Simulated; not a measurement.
# SeY, r2SCAN: a self-consistent calculation at fixed positions

Program: an electronic-structure code (development build), plane waves with its own PAW datasets. The cell is a known structure type with other elements put in, at an estimated volume. It was generated, and needn't be a real material.

## Input

Lengths are in Å, energies in eV and positions fractional. Keys for the starting density, mixing and convergence are left out.

```yaml
crystal:
  lattice:
    - [0.0, 2.83787, 2.83787]
    - [2.83787, 0.0, 2.83787]
    - [2.83787, 2.83787, 0.0]
  atoms:
    - { symbol: Se, position: [0.5, 0.5, 0.5] }
    - { symbol: "Y", position: [0.0, 0.0, 0.0] }
kpoints:
  mp_grid: { grid: [6, 6, 6], shift: [0.0, 0.0, 0.0] }
magnetization:
  spin_polarized: false
scf:
  occupations: { method: fermi_dirac }
  lower_state_search: "off"
hamiltonian:
  pseudopotentials: { kind: paw }
  xc: r2scan
basis:
  ecutwfc: 500
```

## Result

- Free energy: -9341.8952 eV per cell, -4670.9476 eV per atom (its zero depends on the PAW datasets)
- Energy extrapolated to zero smearing: -9341.8855 eV per cell
- Valence electrons: 27
- k-points at the start of the run: 16
- Spin: not polarised

Electrons near each atom are the smooth valence density's integral over a sphere (radii in Å: Se 1.40, Y 1.40). The spheres may overlap, only waves up to 11 Å⁻¹ are summed, and the values aren't ionic charges.

| Atom | Electrons |
|---|---|
| Se 1 | 15.26 |
| Y 2 | 8.95 |

Long-wave Fourier components of the smooth valence density, as its integral over the cell times exp(-iG·r), in electrons:

| h k l | d, Å | Re | Im |
|---|---|---|---|
| 0 0 1 | 3.277 | -5.79 | 0.00 |
| 0 1 0 | 3.277 | -5.79 | 0.00 |
| 1 0 0 | 3.277 | -5.79 | 0.00 |
| 1 1 1 | 3.277 | -5.79 | 0.00 |
| 0 1 1 | 2.838 | 15.4 | 0.00 |
| 1 0 1 | 2.838 | 15.4 | 0.00 |
| 1 1 0 | 2.838 | 15.4 | 0.00 |
| 0 1 -1 | 2.007 | 10.6 | 0.00 |
| 1 0 -1 | 2.007 | 10.6 | 0.00 |
| 1 1 2 | 2.007 | 10.6 | 0.00 |
| 1 -1 0 | 2.007 | 10.6 | 0.00 |
| 1 2 1 | 2.007 | 10.6 | 0.00 |
| 2 1 1 | 2.007 | 10.6 | 0.00 |
| 0 1 2 | 1.711 | -4.56 | 0.00 |

This state isn't known to be the ground state.
